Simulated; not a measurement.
# Fe2Nb2O8, a composed functional: a self-consistent calculation at fixed positions

Program: an electronic-structure code (development build), plane waves with its own PAW datasets. The cell matches entry 2002236 of the Crystallography Open Database, at 1.049 times its volume per atom.

## Input

Lengths are in Å, energies in eV and positions fractional. Keys for the starting density, mixing and convergence are left out.

```yaml
crystal:
  lattice:
    - [6.2531555, 1.91587986, 0.0]
    - [6.2531555, -1.91587986, 0.0]
    - [2.01827351, 0.0, -6.36239774]
  atoms:
    - { symbol: Fe, position: [0.1947, 0.1947, 0.2012] }
    - { symbol: Fe, position: [0.8053, 0.8053, 0.7988] }
    - { symbol: Nb, position: [0.1023, 0.1023, 0.7709] }
    - { symbol: Nb, position: [0.8977, 0.8977, 0.2291] }
    - { symbol: O, position: [0.262, 0.262, 0.854] }
    - { symbol: O, position: [0.738, 0.738, 0.146] }
    - { symbol: O, position: [0.362, 0.362, 0.201] }
    - { symbol: O, position: [0.638, 0.638, 0.799] }
    - { symbol: O, position: [0.058, 0.058, 0.131] }
    - { symbol: O, position: [0.942, 0.942, 0.869] }
    - { symbol: O, position: [0.135, 0.135, 0.489] }
    - { symbol: O, position: [0.865, 0.865, 0.511] }
kpoints:
  mp_grid: { grid: [5, 5, 3], shift: [0.5, 0.5, 0.5] }
magnetization:
  spin_polarized: false
scf:
  occupations: { method: fermi_dirac }
  lower_state_search: "off"
hamiltonian:
  pseudopotentials: { kind: paw }
  xc: { exchange: { rpw86: 0.46, b88: 0.54 }, correlation: lyp }
basis:
  ecutwfc: 420
```

## Result

- Free energy: -22723.9884 eV per cell, -1893.6657 eV per atom (its zero depends on the PAW datasets)
- Energy extrapolated to zero smearing: -22723.8153 eV per cell
- Valence electrons: 106
- k-points at the start of the run: 24
- Spin: not polarised

Electrons near each atom are the smooth valence density's integral over a sphere (radii in Å: Fe 1.40, Nb 1.40, O 0.95). The spheres may overlap, only waves up to 11 Å⁻¹ are summed, and the values aren't ionic charges.

| Atom | Electrons |
|---|---|
| Fe 1 | 16.26 |
| Fe 2 | 16.26 |
| Nb 3 | 12.07 |
| Nb 4 | 12.07 |
| O 5 | 5.65 |
| O 6 | 5.65 |
| O 7 | 5.78 |
| O 8 | 5.78 |
| O 9 | 5.76 |
| O 10 | 5.76 |
| O 11 | 5.77 |
| O 12 | 5.77 |

Long-wave Fourier components of the smooth valence density, as its integral over the cell times exp(-iG·r), in electrons:

| h k l | d, Å | Re | Im |
|---|---|---|---|
| 0 0 1 | 6.362 | 18.3 | 0.00 |
| 1 1 0 | 5.960 | -22.0 | 0.00 |
| 1 1 1 | 5.205 | -1.19 | 0.00 |
| 1 1 -1 | 3.812 | -8.22 | 0.00 |
| 0 1 0 | 3.648 | 29.7 | 0.00 |
| 1 0 0 | 3.648 | 29.7 | 0.00 |
| 0 1 1 | 3.299 | -13.6 | 0.00 |
| 1 0 1 | 3.299 | -13.6 | 0.00 |
| 1 1 2 | 3.243 | 6.73 | 0.00 |
| 0 0 2 | 3.181 | -34.0 | 0.00 |
| 2 2 1 | 3.080 | 33.4 | 0.00 |
| 0 1 -1 | 3.045 | 16.0 | 0.00 |
| 1 0 -1 | 3.045 | 16.0 | 0.00 |
| 2 2 0 | 2.980 | -14.7 | 0.00 |

This state isn't known to be the ground state.
